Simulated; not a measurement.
# O8Cu2Pr4, r2SCAN: a self-consistent calculation at fixed positions

Program: an electronic-structure code (development build), plane waves with its own PAW datasets. The cell is a slab in vacuum. It was generated, and needn't be a real material.

## Input

Lengths are in Å, energies in eV and positions fractional. Keys for the starting density, mixing and convergence are left out.

```yaml
crystal:
  lattice:
    - [4.019415, 0.0, 0.0]
    - [-1.825372, -6.706503, 0.0]
    - [0.0, 0.0, 23.80781283]
  atoms:
    - { symbol: O, position: [0.567779, 0.158615, 0.47669181] }
    - { symbol: O, position: [0.640402, 0.343578, 0.64297434] }
    - { symbol: O, position: [0.038796, 0.051798, 0.39975293] }
    - { symbol: O, position: [0.115039, 0.270824, 0.56663672] }
    - { symbol: O, position: [0.277752, 0.548214, 0.35702566] }
    - { symbol: O, position: [0.359862, 0.684676, 0.52975052] }
    - { symbol: O, position: [0.811949, 0.605212, 0.44323319] }
    - { symbol: O, position: [0.801091, 0.759387, 0.61532575] }
    - { symbol: Cu, position: [0.041875, 0.142804, 0.4841073] }
    - { symbol: Cu, position: [0.105224, 0.343129, 0.64108378] }
    - { symbol: Pr, position: [0.663763, 0.315893, 0.38151343] }
    - { symbol: Pr, position: [0.760867, 0.512767, 0.54202334] }
    - { symbol: Pr, position: [0.434873, 0.817787, 0.42290834] }
    - { symbol: Pr, position: [0.476302, 0.995409, 0.58520226] }
kpoints:
  mp_grid: { grid: [5, 3, 1], shift: [0.5, 0.5, 0.0] }
magnetization:
  spin_polarized: false
scf:
  occupations: { method: methfessel_paxton, width: 0.1932 }
  lower_state_search: standard
hamiltonian:
  pseudopotentials: { kind: paw }
  xc: r2scan
efield:
  axis: 3
  dipole_correction: true
basis:
  ecutwfc: 500
```

## Result

- Free energy: -45612.0790 eV per cell, -3258.0056 eV per atom (its zero depends on the PAW datasets)
- Energy extrapolated to zero smearing: -45612.0525 eV per cell
- Valence electrons: 138
- k-points at the start of the run: 8
- Spin: not polarised

Electrons near each atom are the smooth valence density's integral over a sphere (radii in Å: O 0.95, Cu 1.40, Pr 1.40). The spheres may overlap, only waves up to 11 Å⁻¹ are summed, and the values aren't ionic charges.

| Atom | Electrons |
|---|---|
| O 1 | 5.66 |
| O 2 | 5.58 |
| O 3 | 5.60 |
| O 4 | 5.66 |
| O 5 | 5.54 |
| O 6 | 5.66 |
| O 7 | 5.64 |
| O 8 | 5.50 |
| Cu 9 | 18.69 |
| Cu 10 | 18.83 |
| Pr 11 | 10.25 |
| Pr 12 | 10.32 |
| Pr 13 | 10.26 |
| Pr 14 | 10.21 |

Long-wave Fourier components of the smooth valence density, as its integral over the cell times exp(-iG·r), in electrons:

| h k l | d, Å | Re | Im |
|---|---|---|---|
| 0 0 1 | 23.808 | -114 | 9.07 |
| 0 0 2 | 11.904 | 58.2 | -10.4 |
| 0 0 3 | 7.936 | -2.28 | 2.47 |
| 0 1 0 | 6.707 | -6.26 | -28.2 |
| 0 1 1 | 6.455 | 10.3 | 15.1 |
| 0 1 -1 | 6.455 | -9.25 | 27.0 |
| 0 0 4 | 5.952 | -25.2 | 8.81 |
| 0 1 2 | 5.843 | 0.09 | 3.73 |
| 0 1 -2 | 5.843 | 22.8 | -14.6 |
| 0 1 3 | 5.122 | -15.5 | -15.3 |
| 0 1 -3 | 5.122 | -22.3 | 2.32 |
| 0 0 5 | 4.762 | 19.0 | -15.0 |
| 0 1 4 | 4.452 | 22.3 | 12.3 |
| 0 1 -4 | 4.452 | 6.88 | -1.33 |

This state isn't known to be the ground state.
